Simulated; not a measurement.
# Sc4Si4Sm4, PBE: a self-consistent calculation at fixed positions

Program: an electronic-structure code (development build), plane waves with its own PAW datasets. The cell is disordered. It was generated, and needn't be a real material.

## Input

Lengths are in Å, energies in eV and positions fractional. Keys for the starting density, mixing and convergence are left out.

```yaml
crystal:
  lattice:
    - [6.710617, -0.017647, 0.053925]
    - [1.078602, 6.983749, 0.08071]
    - [-0.076876, 0.576868, 6.619576]
  atoms:
    - { symbol: Sc, position: [0.721793, 0.525979, 0.739462] }
    - { symbol: Sc, position: [0.202045, 0.242718, 0.724324] }
    - { symbol: Sc, position: [0.884234, 0.989143, 0.157148] }
    - { symbol: Sc, position: [0.337528, 0.984383, 0.106273] }
    - { symbol: Si, position: [0.523237, 0.278876, 0.962119] }
    - { symbol: Si, position: [0.335384, 0.950956, 0.511659] }
    - { symbol: Si, position: [0.478929, 0.215331, 0.368951] }
    - { symbol: Si, position: [0.623871, 0.793541, 0.368037] }
    - { symbol: Sm, position: [0.199259, 0.589619, 0.00163] }
    - { symbol: Sm, position: [0.092399, 0.660577, 0.489776] }
    - { symbol: Sm, position: [0.702219, 0.989429, 0.711435] }
    - { symbol: Sm, position: [0.784452, 0.4362, 0.222939] }
kpoints:
  mp_grid: { grid: [3, 3, 3], shift: [0.0, 0.5, 0.5] }
magnetization:
  spin_polarized: false
scf:
  occupations: { method: fermi_dirac }
  lower_state_search: "off"
hamiltonian:
  pseudopotentials: { kind: paw }
  xc: pbe
basis:
  ecutwfc: 420
```

## Result

- Free energy: -44047.1287 eV per cell, -3670.5941 eV per atom (its zero depends on the PAW datasets)
- Energy extrapolated to zero smearing: -44045.5066 eV per cell
- Valence electrons: 124
- k-points at the start of the run: 14
- Spin: not polarised

Electrons near each atom are the smooth valence density's integral over a sphere (radii in Å: Sc 1.40, Si 1.40, Sm 1.40). The spheres may overlap, only waves up to 11 Å⁻¹ are summed, and the values aren't ionic charges.

| Atom | Electrons |
|---|---|
| Sc 1 | 9.44 |
| Sc 2 | 9.52 |
| Sc 3 | 9.49 |
| Sc 4 | 9.65 |
| Si 5 | 3.46 |
| Si 6 | 3.58 |
| Si 7 | 3.31 |
| Si 8 | 3.47 |
| Sm 9 | 13.75 |
| Sm 10 | 13.81 |
| Sm 11 | 13.80 |
| Sm 12 | 13.80 |

Long-wave Fourier components of the smooth valence density, as its integral over the cell times exp(-iG·r), in electrons:

| h k l | d, Å | Re | Im |
|---|---|---|---|
| 0 1 0 | 6.954 | -3.89 | 5.99 |
| 1 0 0 | 6.634 | 7.92 | 4.02 |
| 0 0 1 | 6.614 | 5.38 | 0.20 |
| 1 1 0 | 5.209 | -7.92 | 11.9 |
| 0 1 1 | 5.043 | 3.50 | -3.79 |
| 1 0 -1 | 4.727 | -4.46 | -0.16 |
| 1 0 1 | 4.641 | -2.64 | -11.7 |
| 0 1 -1 | 4.576 | -4.18 | -7.49 |
| 1 -1 0 | 4.474 | -17.6 | -7.17 |
| 1 1 1 | 4.213 | -0.77 | -16.6 |
| 1 1 -1 | 3.981 | 16.6 | 10.7 |
| 1 -1 -1 | 3.842 | 13.5 | -6.50 |
| 1 -1 1 | 3.583 | -12.1 | 15.2 |
| 0 2 0 | 3.477 | 27.2 | -8.21 |

This state isn't known to be the ground state.
